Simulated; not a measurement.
# Co2RbO6Na7, PBE: a self-consistent calculation at fixed positions

Program: an electronic-structure code (development build), plane waves with its own PAW datasets. The cell is strained, with displaced atoms. It was generated, and needn't be a real material.

## Input

Lengths are in Å, energies in eV and positions fractional. Keys for the starting density, mixing and convergence are left out.

```yaml
crystal:
  lattice:
    - [0.004519, 4.528562, 0.04174]
    - [5.359194, -2.25868, 0.04023]
    - [0.071594, -0.102035, -10.995477]
  atoms:
    - { symbol: Co, position: [0.535823, 0.160289, 0.76561] }
    - { symbol: Co, position: [0.399155, 0.81789, 0.230635] }
    - { symbol: Rb, position: [0.016405, 0.017954, 0.98161] }
    - { symbol: O, position: [0.734403, 0.367662, 0.603772] }
    - { symbol: O, position: [0.33595, 0.615368, 0.413764] }
    - { symbol: O, position: [0.294526, 0.637508, 0.103955] }
    - { symbol: O, position: [0.690558, 0.365616, 0.921088] }
    - { symbol: Na, position: [0.259652, 0.5651, 0.885279] }
    - { symbol: Na, position: [0.734799, 0.454247, 0.113127] }
    - { symbol: Na, position: [0.48246, 0.992983, 0.501737] }
    - { symbol: Na, position: [0.845205, 0.715958, 0.695597] }
    - { symbol: Na, position: [0.150688, 0.266988, 0.282138] }
    - { symbol: O, position: [0.432768, 0.817059, 0.733593] }
    - { symbol: O, position: [0.548893, 0.153519, 0.276995] }
    - { symbol: Na, position: [0.216107, 0.459964, 0.606764] }
    - { symbol: Na, position: [0.783835, 0.540954, 0.401138] }
kpoints:
  mp_grid: { grid: [4, 4, 2], shift: [0.0, 0.0, 0.5] }
magnetization:
  spin_polarized: false
scf:
  occupations: { method: fermi_dirac }
  lower_state_search: "off"
hamiltonian:
  pseudopotentials: { kind: paw }
  xc: pbe
basis:
  ecutwfc: 420
```

## Result

- Free energy: -27329.3972 eV per cell, -1708.0873 eV per atom (its zero depends on the PAW datasets)
- Energy extrapolated to zero smearing: -27329.0376 eV per cell
- Valence electrons: 142
- k-points at the start of the run: 16
- Spin: not polarised

Electrons near each atom are the smooth valence density's integral over a sphere (radii in Å: Co 1.39, Rb 1.40, O 0.95, Na 1.40). The spheres may overlap, only waves up to 11 Å⁻¹ are summed, and the values aren't ionic charges.

| Atom | Electrons |
|---|---|
| Co 1 | 16.54 |
| Co 2 | 17.24 |
| Rb 3 | 7.47 |
| O 4 | 5.56 |
| O 5 | 5.53 |
| O 6 | 5.64 |
| O 7 | 5.53 |
| Na 8 | 8.41 |
| Na 9 | 8.44 |
| Na 10 | 8.40 |
| Na 11 | 8.51 |
| Na 12 | 8.44 |
| O 13 | 5.59 |
| O 14 | 5.59 |
| Na 15 | 8.60 |
| Na 16 | 8.43 |

Long-wave Fourier components of the smooth valence density, as its integral over the cell times exp(-iG·r), in electrons:

| h k l | d, Å | Re | Im |
|---|---|---|---|
| 0 0 1 | 10.994 | -3.73 | 1.02 |
| 0 0 2 | 5.497 | -24.4 | -1.79 |
| 0 1 0 | 5.362 | -13.9 | 1.48 |
| 0 1 -1 | 4.828 | -8.14 | -2.21 |
| 0 1 1 | 4.810 | 11.3 | 0.10 |
| 1 0 0 | 4.174 | -33.3 | -6.50 |
| 1 -1 0 | 4.168 | -35.1 | -3.03 |
| 1 0 -1 | 3.927 | 17.4 | -0.75 |
| 1 -1 -1 | 3.917 | -6.98 | -1.33 |
| 1 0 1 | 3.878 | -5.87 | -2.14 |
| 1 -1 1 | 3.878 | 16.0 | -0.12 |
| 0 1 -2 | 3.848 | -21.9 | -3.87 |
| 0 1 2 | 3.829 | -7.73 | 2.29 |
| 0 0 3 | 3.665 | 1.26 | 2.97 |

This state isn't known to be the ground state.
